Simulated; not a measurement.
# Yb2Eu2Si2, PBE: a self-consistent calculation at fixed positions

Program: an electronic-structure code (development build), plane waves with its own PAW datasets. The cell is a known structure type with other elements put in, then strained and with its atoms displaced. It was generated, and needn't be a real material.

## Input

Lengths are in Å, energies in eV and positions fractional. Keys for the starting density, mixing and convergence are left out.

```yaml
crystal:
  lattice:
    - [4.659475, 0.014204, -0.036079]
    - [-2.317437, 3.998138, -0.005574]
    - [-0.058274, -0.04404, 7.411049]
  atoms:
    - { symbol: Yb, position: [0.958523, 0.939841, 0.49691] }
    - { symbol: Eu, position: [0.662808, 0.311859, 0.221121] }
    - { symbol: Eu, position: [0.657621, 0.3194, 0.774122] }
    - { symbol: Yb, position: [0.9936, 0.008934, 0.007712] }
    - { symbol: Si, position: [0.362045, 0.668662, 0.329756] }
    - { symbol: Si, position: [0.345285, 0.652119, 0.738058] }
kpoints:
  mp_grid: { grid: [5, 5, 3], shift: [0.5, 0.5, 0.5] }
magnetization:
  spin_polarized: false
scf:
  occupations: { method: fermi_dirac }
  lower_state_search: "off"
hamiltonian:
  pseudopotentials: { kind: paw }
  xc: pbe
basis:
  ecutwfc: 420
```

## Result

- Free energy: -46381.9070 eV per cell, -7730.3178 eV per atom (its zero depends on the PAW datasets)
- Energy extrapolated to zero smearing: -46381.1099 eV per cell
- Valence electrons: 90
- k-points at the start of the run: 38
- Spin: not polarised

Electrons near each atom are the smooth valence density's integral over a sphere (radii in Å: Yb 1.40, Eu 1.40, Si 1.40). The spheres may overlap, only waves up to 11 Å⁻¹ are summed, and the values aren't ionic charges.

| Atom | Electrons |
|---|---|
| Yb 1 | 22.14 |
| Eu 2 | 15.04 |
| Eu 3 | 15.08 |
| Yb 4 | 22.16 |
| Si 5 | 3.36 |
| Si 6 | 3.38 |

Long-wave Fourier components of the smooth valence density, as its integral over the cell times exp(-iG·r), in electrons:

| h k l | d, Å | Re | Im |
|---|---|---|---|
| 0 0 1 | 7.410 | 3.16 | -1.04 |
| 1 0 0 | 4.038 | 22.0 | 22.7 |
| 1 -1 0 | 4.017 | 22.9 | -16.4 |
| 0 1 0 | 4.005 | 24.8 | -12.5 |
| 0 0 2 | 3.705 | 12.2 | -0.34 |
| 1 0 -1 | 3.575 | -1.35 | 1.39 |
| 1 -1 -1 | 3.542 | -2.16 | 0.57 |
| 0 1 -1 | 3.541 | 0.34 | -9.83 |
| 1 -1 1 | 3.520 | -1.36 | -0.57 |
| 1 0 1 | 3.517 | -0.28 | -1.68 |
| 0 1 1 | 3.506 | 0.04 | -13.6 |
| 1 0 -2 | 2.757 | 39.4 | -7.34 |
| 0 1 -2 | 2.736 | 38.4 | 20.1 |
| 1 -1 -2 | 2.734 | 40.9 | 12.9 |

This state isn't known to be the ground state.
